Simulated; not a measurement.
# Ti2Si2, a composed functional: a self-consistent calculation at fixed positions

Program: an electronic-structure code (development build), plane waves with its own PAW datasets. The cell is a known structure type with other elements put in, at an estimated volume. It was generated, and needn't be a real material.

## Input

Lengths are in Å, energies in eV and positions fractional. Keys for the starting density, mixing and convergence are left out.

```yaml
crystal:
  lattice:
    - [3.4851195, 0.0, 0.0]
    - [1.74255975, -4.40614467, 0.0]
    - [0.0, 0.0, -3.53397074]
  atoms:
    - { symbol: Ti, position: [0.146, 0.708, 0.75] }
    - { symbol: Ti, position: [0.854, 0.292, 0.25] }
    - { symbol: Si, position: [0.44, 0.12, 0.75] }
    - { symbol: Si, position: [0.56, 0.88, 0.25] }
kpoints:
  mp_grid: { grid: [6, 4, 5], shift: [0.0, 0.5, 0.5] }
magnetization:
  spin_polarized: false
scf:
  occupations: { method: fermi_dirac }
  lower_state_search: "off"
hamiltonian:
  pseudopotentials: { kind: paw }
  xc: { exchange: { rpbe: 0.53, slater: 0.47 }, correlation: lyp }
basis:
  ecutwfc: 420
```

## Result

- Free energy: -6176.3942 eV per cell, -1544.0985 eV per atom (its zero depends on the PAW datasets)
- Energy extrapolated to zero smearing: -6176.3669 eV per cell
- Valence electrons: 32
- k-points at the start of the run: 36
- Spin: not polarised

Electrons near each atom are the smooth valence density's integral over a sphere (radii in Å: Ti 1.40, Si 1.40). The spheres may overlap, only waves up to 11 Å⁻¹ are summed, and the values aren't ionic charges.

| Atom | Electrons |
|---|---|
| Ti 1 | 11.24 |
| Ti 2 | 11.24 |
| Si 3 | 4.44 |
| Si 4 | 4.44 |

Long-wave Fourier components of the smooth valence density, as the integral over the cell of the density times exp(-iG·r), in electrons:

| h k l | d, Å | Re | Im |
|---|---|---|---|
| 0 1 0 | 4.406 | -1.53 | 0.00 |
| 1 0 0 | 3.241 | 6.88 | 0.00 |
| 1 1 0 | 3.241 | 6.88 | 0.00 |
| 0 1 1 | 2.757 | -12.0 | 0.00 |
| 0 1 -1 | 2.757 | 12.0 | 0.00 |
| 1 0 1 | 2.389 | 9.71 | 0.00 |
| 1 0 -1 | 2.389 | -9.71 | 0.00 |
| 1 1 1 | 2.389 | -9.71 | 0.00 |
| 1 1 -1 | 2.389 | 9.71 | 0.00 |
| 1 2 0 | 2.246 | -10.5 | 0.00 |
| 1 -1 0 | 2.246 | -10.5 | 0.00 |
| 0 2 0 | 2.203 | -9.11 | 0.00 |
| 1 2 1 | 1.896 | -3.34 | 0.00 |
| 1 2 -1 | 1.896 | 3.34 | 0.00 |

This state isn't known to be the ground state.
